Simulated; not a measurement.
# Be6P2S8, r2SCAN: a self-consistent calculation at fixed positions

Program: an electronic-structure code (development build), plane waves with its own PAW datasets. The cell is a known structure type with other elements put in, then strained and with its atoms displaced. It was generated, and needn't be a real material.

## Input

Lengths are in Å, energies in eV and positions fractional. Keys for the starting density, mixing and convergence are left out.

```yaml
crystal:
  lattice:
    - [6.367572, 0.009835, -0.177313]
    - [0.009835, 6.280345, 0.015229]
    - [-0.180486, 0.015501, 6.526425]
  atoms:
    - { symbol: Be, position: [0.002235, 0.499927, 0.432235] }
    - { symbol: Be, position: [0.50358, 0.996615, 0.571128] }
    - { symbol: Be, position: [0.497458, 0.999845, 0.072681] }
    - { symbol: Be, position: [0.000985, 0.500287, 0.923961] }
    - { symbol: Be, position: [0.998456, 0.99856, 0.004158] }
    - { symbol: Be, position: [0.497796, 0.500893, 0.503321] }
    - { symbol: P, position: [0.001746, 0.003809, 0.496855] }
    - { symbol: P, position: [0.503875, 0.505139, 2.2e-05] }
    - { symbol: S, position: [0.316581, 0.347776, 0.170373] }
    - { symbol: S, position: [0.349907, 0.688695, 0.829256] }
    - { symbol: S, position: [0.685523, 0.649719, 0.162537] }
    - { symbol: S, position: [0.656, 0.315249, 0.837855] }
    - { symbol: S, position: [0.815936, 0.153452, 0.330136] }
    - { symbol: S, position: [0.845456, 0.815315, 0.668854] }
    - { symbol: S, position: [0.187321, 0.849064, 0.334507] }
    - { symbol: S, position: [0.152024, 0.191781, 0.668036] }
kpoints:
  mp_grid: { grid: [3, 3, 3], shift: [0.5, 0.5, 0.5] }
magnetization:
  spin_polarized: false
scf:
  occupations: { method: fermi_dirac, width: 0.084 }
  lower_state_search: "off"
hamiltonian:
  pseudopotentials: { kind: paw }
  xc: r2scan
basis:
  ecutwfc: 500
```

## Result

- Free energy: -9312.2051 eV per cell, -582.0128 eV per atom (its zero depends on the PAW datasets)
- Energy extrapolated to zero smearing: -9312.1095 eV per cell
- Valence electrons: 70
- k-points at the start of the run: 14
- Spin: not polarised

Electrons near each atom are the smooth valence density's integral over a sphere (radii in Å: Be 1.31, P 1.39, S 1.32). The spheres may overlap, only waves up to 11 Å⁻¹ are summed, and the values aren't ionic charges.

| Atom | Electrons |
|---|---|
| Be 1 | 1.21 |
| Be 2 | 1.21 |
| Be 3 | 1.21 |
| Be 4 | 1.21 |
| Be 5 | 1.22 |
| Be 6 | 1.22 |
| P 7 | 6.91 |
| P 8 | 7.04 |
| S 9 | 5.59 |
| S 10 | 5.74 |
| S 11 | 5.83 |
| S 12 | 5.66 |
| S 13 | 5.77 |
| S 14 | 5.60 |
| S 15 | 5.65 |
| S 16 | 5.70 |

Long-wave Fourier components of the smooth valence density, as its integral over the cell times exp(-iG·r), in electrons:

| h k l | d, Å | Re | Im |
|---|---|---|---|
| 0 0 1 | 6.519 | 0.14 | -0.01 |
| 1 0 0 | 6.360 | -0.09 | 0.16 |
| 0 1 0 | 6.280 | -0.16 | -0.05 |
| 1 0 -1 | 4.684 | -12.3 | 0.59 |
| 0 1 1 | 4.534 | -12.4 | -0.03 |
| 0 1 -1 | 4.512 | -11.8 | 0.33 |
| 1 1 0 | 4.476 | 11.7 | -0.63 |
| 1 -1 0 | 4.461 | 11.6 | 0.31 |
| 1 0 1 | 4.431 | -12.0 | 0.58 |
| 1 -1 -1 | 3.757 | 0.37 | -0.23 |
| 1 1 -1 | 3.753 | 0.03 | 0.12 |
| 1 1 1 | 3.630 | 0.26 | -0.52 |
| 1 -1 1 | 3.611 | -0.24 | -0.42 |
| 0 0 2 | 3.259 | -5.44 | 0.07 |

This state isn't known to be the ground state.
